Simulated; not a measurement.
# Se8Lu4Cu4, r2SCAN: a self-consistent calculation at fixed positions

Program: an electronic-structure code (development build), plane waves with its own PAW datasets. The cell is a known structure type with other elements put in, at an estimated volume. It was generated, and needn't be a real material.

## Input

Lengths are in Å, energies in eV and positions fractional. Keys for the starting density, mixing and convergence are left out.

```yaml
crystal:
  lattice:
    - [13.662889, 0.0, 0.0]
    - [0.0, 4.062732, 0.0]
    - [0.0, 0.0, 6.484953]
  atoms:
    - { symbol: Se, position: [0.4614, 0.25, 0.7631] }
    - { symbol: Se, position: [0.0386, 0.75, 0.2631] }
    - { symbol: Se, position: [0.9614, 0.25, 0.7369] }
    - { symbol: Se, position: [0.5386, 0.75, 0.2369] }
    - { symbol: Se, position: [0.2904, 0.25, 0.2282] }
    - { symbol: Se, position: [0.2096, 0.75, 0.7282] }
    - { symbol: Se, position: [0.7904, 0.25, 0.2718] }
    - { symbol: Se, position: [0.7096, 0.75, 0.7718] }
    - { symbol: Lu, position: [0.13486, 0.25, 0.49455] }
    - { symbol: Lu, position: [0.36514, 0.75, 0.99455] }
    - { symbol: Lu, position: [0.63486, 0.25, 0.00545] }
    - { symbol: Lu, position: [0.86514, 0.75, 0.50545] }
    - { symbol: Cu, position: [0.4443, 0.25, 0.3944] }
    - { symbol: Cu, position: [0.0557, 0.75, 0.8944] }
    - { symbol: Cu, position: [0.9443, 0.25, 0.1056] }
    - { symbol: Cu, position: [0.5557, 0.75, 0.6056] }
kpoints:
  mp_grid: { grid: [2, 5, 3], shift: [0.0, 0.0, 0.0] }
magnetization:
  spin_polarized: false
scf:
  occupations: { method: fermi_dirac }
  lower_state_search: "off"
hamiltonian:
  pseudopotentials: { kind: paw }
  xc: r2scan
basis:
  ecutwfc: 500
```

## Result

- Free energy: -129346.3064 eV per cell, -8084.1442 eV per atom (its zero depends on the PAW datasets)
- Energy extrapolated to zero smearing: -129346.3064 eV per cell
- Valence electrons: 304
- k-points at the start of the run: 12
- Spin: not polarised

Electrons near each atom are the smooth valence density's integral over a sphere (radii in Å: Se 1.40, Lu 1.40, Cu 1.40). The spheres may overlap, only waves up to 11 Å⁻¹ are summed, and the values aren't ionic charges.

| Atom | Electrons |
|---|---|
| Se 1 | 15.26 |
| Se 2 | 15.26 |
| Se 3 | 15.26 |
| Se 4 | 15.26 |
| Se 5 | 15.27 |
| Se 6 | 15.27 |
| Se 7 | 15.27 |
| Se 8 | 15.27 |
| Lu 9 | 22.82 |
| Lu 10 | 22.82 |
| Lu 11 | 22.82 |
| Lu 12 | 22.82 |
| Cu 13 | 18.51 |
| Cu 14 | 18.51 |
| Cu 15 | 18.51 |
| Cu 16 | 18.51 |

Long-wave Fourier components of the smooth valence density, as its integral over the cell times exp(-iG·r), in electrons:

| h k l | d, Å | Re | Im |
|---|---|---|---|
| 2 0 0 | 6.831 | 43.9 | 0.00 |
| 1 0 1 | 5.859 | -12.9 | 0.00 |
| 1 0 -1 | 5.859 | -12.9 | 0.00 |
| 2 0 1 | 4.703 | 25.0 | 0.00 |
| 2 0 -1 | 4.703 | -25.0 | 0.00 |
| 3 0 1 | 3.727 | 89.3 | 0.00 |
| 3 0 -1 | 3.727 | 89.3 | 0.00 |
| 2 1 0 | 3.492 | 11.9 | 0.00 |
| 2 -1 0 | 3.492 | -11.9 | 0.00 |
| 0 1 1 | 3.443 | -40.2 | 0.00 |
| 0 1 -1 | 3.443 | 40.2 | 0.00 |
| 4 0 0 | 3.416 | -9.16 | 0.00 |
| 1 1 1 | 3.338 | 63.7 | 0.00 |
| 1 1 -1 | 3.338 | 63.7 | 0.00 |

This state isn't known to be the ground state.
